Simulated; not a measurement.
# In6U2, PBE: a self-consistent calculation at fixed positions

Program: an electronic-structure code (development build), plane waves with its own PAW datasets. The cell matches entry 1538102 of the Crystallography Open Database, at 1.016 times its volume per atom.

## Input

Lengths are in Å, energies in eV and positions fractional. Keys for the starting density, mixing and convergence are left out.

```yaml
crystal:
  lattice:
    - [4.61898133, 0.0, 0.0]
    - [0.0, 4.61898133, 0.0]
    - [0.0, 0.0, 9.23796266]
  atoms:
    - { symbol: In, position: [0.0, 0.5, 0.25] }
    - { symbol: In, position: [0.0, 0.5, 0.75] }
    - { symbol: In, position: [0.5, 0.0, 0.25] }
    - { symbol: In, position: [0.5, 0.0, 0.75] }
    - { symbol: In, position: [0.5, 0.5, 0.0] }
    - { symbol: In, position: [0.5, 0.5, 0.5] }
    - { symbol: U, position: [0.0, 0.0, 0.0], spin: 2.0 }
    - { symbol: U, position: [0.0, 0.0, 0.5], spin: 2.0 }
kpoints:
  mp_grid: { grid: [4, 4, 2], shift: [0.0, 0.0, 0.0] }
magnetization:
  spin_polarized: true
scf:
  occupations: { method: methfessel_paxton, width: 0.2909 }
hamiltonian:
  pseudopotentials: { kind: paw }
  xc: pbe
basis:
  ecutwfc: 420
```

## Result

- Free energy: -61768.2757 eV per cell, -7721.0345 eV per atom (its zero depends on the PAW datasets)
- Energy extrapolated to zero smearing: -61768.2911 eV per cell
- Valence electrons: 106
- k-points at the start of the run: 12
- Spin: collinear
- Total spin moment of the cell: about 5.8 μB

Electrons near each atom are the smooth valence density's integral over a sphere (radii in Å: In 1.40, U 1.40). The spheres may overlap, only waves up to 11 Å⁻¹ are summed, and the values aren't ionic charges. The spin moments are the program's own, from other spheres that don't overlap.

| Atom | Electrons | Spin moment, μB |
|---|---|---|
| In 1 | 11.52 | 0.04 |
| In 2 | 11.52 | 0.04 |
| In 3 | 11.52 | 0.04 |
| In 4 | 11.52 | 0.04 |
| In 5 | 11.52 | 0.04 |
| In 6 | 11.52 | 0.04 |
| U 7 | 10.89 | 2.46 |
| U 8 | 10.89 | 2.46 |

Long-wave Fourier components of the smooth valence density, as the integral over the cell of the density times exp(-iG·r), in electrons:

| h k l | d, Å | Re | Im |
|---|---|---|---|
| 0 0 2 | 4.619 | -1.79 | 0.00 |
| 0 1 0 | 4.619 | -1.79 | 0.00 |
| 1 0 0 | 4.619 | -1.79 | 0.00 |
| 0 1 2 | 3.266 | -3.93 | 0.00 |
| 0 1 -2 | 3.266 | -3.93 | 0.00 |
| 1 0 2 | 3.266 | -3.93 | 0.00 |
| 1 0 -2 | 3.266 | -3.93 | 0.00 |
| 1 1 0 | 3.266 | -3.93 | 0.00 |
| 1 -1 0 | 3.266 | -3.93 | 0.00 |
| 1 1 2 | 2.667 | 49.2 | 0.00 |
| 1 1 -2 | 2.667 | 49.2 | 0.00 |
| 1 -1 2 | 2.667 | 49.2 | 0.00 |
| 1 -1 -2 | 2.667 | 49.2 | 0.00 |
| 0 0 4 | 2.309 | 40.7 | 0.00 |

This state isn't known to be the ground state. An open f shell has many self-consistent states, and a run often ends in a higher one.
